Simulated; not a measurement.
# TiKRb2F6, PBE: a self-consistent calculation at fixed positions

Program: an electronic-structure code (development build), plane waves with its own PAW datasets. The cell is a known structure type with other elements put in, at an estimated volume. It was generated, and needn't be a real material.

## Input

Lengths are in Å, energies in eV and positions fractional. Keys for the starting density, mixing and convergence are left out.

```yaml
crystal:
  lattice:
    - [0.0, 4.48465624, 4.48465624]
    - [4.48465624, 0.0, 4.48465624]
    - [4.48465624, 4.48465624, 0.0]
  atoms:
    - { symbol: Ti, position: [0.0, 0.0, 0.0] }
    - { symbol: K, position: [0.5, 0.5, 0.5] }
    - { symbol: Rb, position: [0.25, 0.25, 0.25] }
    - { symbol: Rb, position: [0.75, 0.75, 0.75] }
    - { symbol: F, position: [0.213, 0.213, 0.787] }
    - { symbol: F, position: [0.787, 0.787, 0.213] }
    - { symbol: F, position: [0.787, 0.213, 0.213] }
    - { symbol: F, position: [0.213, 0.787, 0.787] }
    - { symbol: F, position: [0.213, 0.787, 0.213] }
    - { symbol: F, position: [0.787, 0.213, 0.787] }
kpoints:
  mp_grid: { grid: [4, 4, 4], shift: [0.0, 0.0, 0.0] }
magnetization:
  spin_polarized: true
  magnetic_field: -93.53
scf:
  occupations: { method: fermi_dirac }
hamiltonian:
  pseudopotentials: { kind: paw }
  xc: pbe
basis:
  ecutwfc: 420
```

## Result

- Free energy: -15435.8809 eV per cell, -1543.5881 eV per atom (its zero depends on the PAW datasets)
- Energy extrapolated to zero smearing: -15435.7870 eV per cell
- Valence electrons: 81
- k-points at the start of the run: 8
- Spin: collinear
- Total spin moment of the cell: about -1.0 μB

Electrons near each atom are the smooth valence density's integral over a sphere (radii in Å: Ti 1.40, K 1.40, Rb 1.40, F 0.96). The spheres may overlap, only waves up to 11 Å⁻¹ are summed, and the values aren't ionic charges. The spin moments are the program's own, from other spheres that don't overlap.

| Atom | Electrons | Spin moment, μB |
|---|---|---|
| Ti 1 | 12.24 | -0.67 |
| K 2 | 7.90 | 0.00 |
| Rb 3 | 7.44 | 0.00 |
| Rb 4 | 7.44 | 0.00 |
| F 5 | 6.74 | -0.01 |
| F 6 | 6.74 | -0.01 |
| F 7 | 6.74 | -0.01 |
| F 8 | 6.74 | -0.01 |
| F 9 | 6.74 | -0.01 |
| F 10 | 6.74 | -0.01 |

Long-wave Fourier components of the smooth valence density, as its integral over the cell times exp(-iG·r), in electrons:

| h k l | d, Å | Re | Im |
|---|---|---|---|
| 0 0 1 | 5.178 | 11.7 | 0.00 |
| 0 1 0 | 5.178 | 11.7 | 0.00 |
| 1 0 0 | 5.178 | 11.7 | 0.00 |
| 1 1 1 | 5.178 | 11.7 | 0.00 |
| 0 1 1 | 4.485 | 17.9 | 0.00 |
| 1 0 1 | 4.485 | 17.9 | 0.00 |
| 1 1 0 | 4.485 | 17.9 | 0.00 |
| 1 2 1 | 3.171 | 12.8 | 0.00 |
| 2 1 1 | 3.171 | 12.8 | 0.00 |
| 0 1 -1 | 3.171 | 12.8 | 0.00 |
| 1 0 -1 | 3.171 | 12.8 | 0.00 |
| 1 1 2 | 3.171 | 12.8 | 0.00 |
| 1 -1 0 | 3.171 | 12.8 | 0.00 |
| 0 1 2 | 2.704 | 0.19 | 0.00 |

This state isn't known to be the ground state.
